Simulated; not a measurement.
# Er2Cs2Se6Zn2, r2SCAN: a self-consistent calculation at fixed positions

Program: an electronic-structure code (development build), plane waves with its own PAW datasets. The cell is strained, with displaced atoms. It was generated, and needn't be a real material.

## Input

Lengths are in Å, energies in eV and positions fractional. Keys for the starting density, mixing and convergence are left out.

```yaml
crystal:
  lattice:
    - [4.120849, -0.003144, -0.001755]
    - [2.066465, -7.903423, -0.005257]
    - [0.004629, -0.006013, -10.909026]
  atoms:
    - { symbol: Er, position: [0.004946, 0.001182, 0.995624] }
    - { symbol: Er, position: [0.982879, 0.011616, 0.514876] }
    - { symbol: Cs, position: [0.754154, 0.517455, 0.756582] }
    - { symbol: Cs, position: [0.275593, 0.494166, 0.250728] }
    - { symbol: Se, position: [0.376144, 0.248765, 0.936781] }
    - { symbol: Se, position: [0.621245, 0.744008, 0.440952] }
    - { symbol: Se, position: [0.62471, 0.768041, 0.053594] }
    - { symbol: Se, position: [0.345287, 0.239919, 0.555556] }
    - { symbol: Se, position: [0.086758, 0.882217, 0.750132] }
    - { symbol: Se, position: [0.938487, 0.105811, 0.254979] }
    - { symbol: Zn, position: [0.451845, 0.077282, 0.746225] }
    - { symbol: Zn, position: [0.541796, 0.926678, 0.245004] }
kpoints:
  mp_grid: { grid: [5, 3, 2], shift: [0.0, 0.0, 0.5] }
magnetization:
  spin_polarized: false
scf:
  occupations: { method: fermi_dirac }
  lower_state_search: standard
hamiltonian:
  pseudopotentials: { kind: paw }
  xc: r2scan
basis:
  ecutwfc: 500
```

## Result

- Free energy: -75103.4446 eV per cell, -6258.6204 eV per atom (its zero depends on the PAW datasets)
- Energy extrapolated to zero smearing: -75103.0631 eV per cell
- Valence electrons: 182
- k-points at the start of the run: 15
- Spin: not polarised

Electrons near each atom are the smooth valence density's integral over a sphere (radii in Å: Er 1.40, Cs 1.40, Se 1.40, Zn 1.40). The spheres may overlap, only waves up to 11 Å⁻¹ are summed, and the values aren't ionic charges.

| Atom | Electrons |
|---|---|
| Er 1 | 19.86 |
| Er 2 | 19.91 |
| Cs 3 | 6.68 |
| Cs 4 | 6.67 |
| Se 5 | 15.09 |
| Se 6 | 15.01 |
| Se 7 | 15.12 |
| Se 8 | 15.15 |
| Se 9 | 15.18 |
| Se 10 | 15.14 |
| Zn 11 | 11.32 |
| Zn 12 | 11.30 |

Long-wave Fourier components of the smooth valence density, as its integral over the cell times exp(-iG·r), in electrons:

| h k l | d, Å | Re | Im |
|---|---|---|---|
| 0 0 1 | 10.909 | -0.10 | 3.08 |
| 0 1 0 | 7.902 | 70.9 | -0.52 |
| 0 1 1 | 6.403 | 11.9 | 3.72 |
| 0 1 -1 | 6.396 | -10.1 | 0.57 |
| 0 0 2 | 5.455 | 18.1 | -0.40 |
| 0 1 2 | 4.491 | 9.39 | -6.50 |
| 0 1 -2 | 4.487 | 8.39 | 3.19 |
| 1 1 0 | 3.989 | 1.13 | -3.25 |
| 1 0 0 | 3.986 | 2.71 | -2.52 |
| 0 2 0 | 3.951 | 7.26 | -3.22 |
| 1 1 1 | 3.748 | -12.3 | 2.33 |
| 1 1 -1 | 3.745 | 12.4 | 1.91 |
| 1 0 1 | 3.745 | 18.7 | 2.17 |
| 1 0 -1 | 3.743 | -22.3 | -2.52 |

This state isn't known to be the ground state.
